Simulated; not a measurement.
# Co2VGa, PBE: a self-consistent calculation at fixed positions

Program: an electronic-structure code (development build), plane waves with its own PAW datasets. The cell is disordered. It was generated, and needn't be a real material.

## Input

Lengths are in Å, energies in eV and positions fractional. Keys for the starting density, mixing and convergence are left out.

```yaml
crystal:
  lattice:
    - [2.390998, 3.036675, 0.271346]
    - [-3.87029, 0.743308, 0.245278]
    - [0.561952, -0.286777, 3.860473]
  atoms:
    - { symbol: Co, position: [0.45292, 0.55732, 0.522131] }
    - { symbol: Co, position: [0.078167, 0.315955, 0.997741] }
    - { symbol: V, position: [0.130012, 0.875895, 0.329813] }
    - { symbol: Ga, position: [0.769801, 0.215959, 0.52883] }
kpoints:
  mp_grid: { grid: [5, 5, 5], shift: [0.5, 0.5, 0.0] }
magnetization:
  spin_polarized: false
scf:
  occupations: { method: fermi_dirac }
  lower_state_search: "off"
hamiltonian:
  pseudopotentials: { kind: paw }
  xc: pbe
basis:
  ecutwfc: 420
```

## Result

- Free energy: -16945.1709 eV per cell, -4236.2927 eV per atom (its zero depends on the PAW datasets)
- Energy extrapolated to zero smearing: -16945.0885 eV per cell
- Valence electrons: 60
- k-points at the start of the run: 63
- Spin: not polarised

Electrons near each atom are the smooth valence density's integral over a sphere (radii in Å: Co 1.39, V 1.40, Ga 1.40). The spheres may overlap, only waves up to 11 Å⁻¹ are summed, and the values aren't ionic charges.

| Atom | Electrons |
|---|---|
| Co 1 | 17.30 |
| Co 2 | 17.09 |
| V 3 | 12.59 |
| Ga 4 | 13.11 |

Long-wave Fourier components of the smooth valence density, as the integral over the cell of the density times exp(-iG·r), in electrons:

| h k l | d, Å | Re | Im |
|---|---|---|---|
| 0 0 1 | 3.886 | -14.7 | -4.58 |
| 0 1 0 | 3.515 | -9.52 | -10.8 |
| 1 0 0 | 3.447 | 6.44 | -7.21 |
| 1 -1 0 | 3.312 | 2.25 | 15.5 |
| 0 1 -1 | 2.680 | -3.95 | -3.38 |
| 1 -1 1 | 2.675 | -8.66 | 5.57 |
| 1 0 1 | 2.667 | 12.2 | -13.5 |
| 0 1 1 | 2.540 | 7.24 | -14.8 |
| 1 0 -1 | 2.499 | 22.8 | -1.98 |
| 1 -1 -1 | 2.390 | 7.17 | 5.07 |
| 1 1 0 | 2.045 | 14.8 | -6.24 |
| 1 -2 0 | 1.961 | -21.2 | -20.6 |
| 0 0 2 | 1.943 | 21.7 | 0.07 |
| 2 -1 0 | 1.925 | -7.35 | -9.20 |

This state isn't known to be the ground state. Spin polarisation was switched off, and a magnetic state may lie much lower.
